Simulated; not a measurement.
# Ge10Ti4, r2SCAN: a self-consistent calculation at fixed positions

Program: an electronic-structure code (development build), plane waves with its own PAW datasets. The cell is a known structure type with other elements put in, at an estimated volume. It was generated, and needn't be a real material.

## Input

Lengths are in Å, energies in eV and positions fractional. Keys for the starting density, mixing and convergence are left out.

```yaml
crystal:
  lattice:
    - [8.965168, 0.0, 0.0]
    - [0.0, 8.965168, 0.0]
    - [0.0, 0.0, 2.686548]
  atoms:
    - { symbol: Ge, position: [0.0, 0.5, 0.0] }
    - { symbol: Ge, position: [0.5, 0.0, 0.0] }
    - { symbol: Ti, position: [0.17917, 0.67917, 0.5] }
    - { symbol: Ti, position: [0.32083, 0.17917, 0.5] }
    - { symbol: Ti, position: [0.82083, 0.32083, 0.5] }
    - { symbol: Ti, position: [0.67917, 0.82083, 0.5] }
    - { symbol: Ge, position: [0.06336, 0.20674, 0.0] }
    - { symbol: Ge, position: [0.79326, 0.06336, 0.0] }
    - { symbol: Ge, position: [0.93664, 0.79326, 0.0] }
    - { symbol: Ge, position: [0.20674, 0.93664, 0.0] }
    - { symbol: Ge, position: [0.56336, 0.29326, 0.0] }
    - { symbol: Ge, position: [0.29326, 0.43664, 0.0] }
    - { symbol: Ge, position: [0.43664, 0.70674, 0.0] }
    - { symbol: Ge, position: [0.70674, 0.56336, 0.0] }
kpoints:
  mp_grid: { grid: [2, 2, 7], shift: [0.5, 0.5, 0.0] }
magnetization:
  spin_polarized: false
scf:
  occupations: { method: fermi_dirac }
  lower_state_search: "off"
hamiltonian:
  pseudopotentials: { kind: paw }
  xc: r2scan
basis:
  ecutwfc: 500
```

## Result

- Free energy: -53048.4137 eV per cell, -3789.1724 eV per atom (its zero depends on the PAW datasets)
- Energy extrapolated to zero smearing: -53048.3048 eV per cell
- Valence electrons: 188
- k-points at the start of the run: 4
- Spin: not polarised

Electrons near each atom are the smooth valence density's integral over a sphere (radii in Å: Ge 1.40, Ti 1.40). The spheres may overlap, only waves up to 11 Å⁻¹ are summed, and the values aren't ionic charges.

| Atom | Electrons |
|---|---|
| Ge 1 | 13.36 |
| Ge 2 | 13.36 |
| Ti 3 | 11.25 |
| Ti 4 | 11.25 |
| Ti 5 | 11.25 |
| Ti 6 | 11.25 |
| Ge 7 | 13.19 |
| Ge 8 | 13.19 |
| Ge 9 | 13.19 |
| Ge 10 | 13.19 |
| Ge 11 | 13.19 |
| Ge 12 | 13.19 |
| Ge 13 | 13.19 |
| Ge 14 | 13.19 |

Long-wave Fourier components of the smooth valence density, as its integral over the cell times exp(-iG·r), in electrons:

| h k l | d, Å | Re | Im |
|---|---|---|---|
| 1 1 0 | 6.339 | -8.09 | 0.00 |
| 1 -1 0 | 6.339 | -8.09 | 0.00 |
| 0 2 0 | 4.483 | -7.73 | 0.00 |
| 2 0 0 | 4.483 | -7.73 | 0.00 |
| 1 2 0 | 4.009 | -3.26 | 0.00 |
| 1 -2 0 | 4.009 | 3.26 | 0.00 |
| 2 1 0 | 4.009 | 3.26 | 0.00 |
| 2 -1 0 | 4.009 | -3.26 | 0.00 |
| 2 2 0 | 3.170 | -15.6 | 0.00 |
| 2 -2 0 | 3.170 | -15.6 | 0.00 |
| 1 3 0 | 2.835 | -28.4 | 0.00 |
| 1 -3 0 | 2.835 | -28.4 | 0.00 |
| 3 1 0 | 2.835 | -28.4 | 0.00 |
| 3 -1 0 | 2.835 | -28.4 | 0.00 |

This state isn't known to be the ground state.
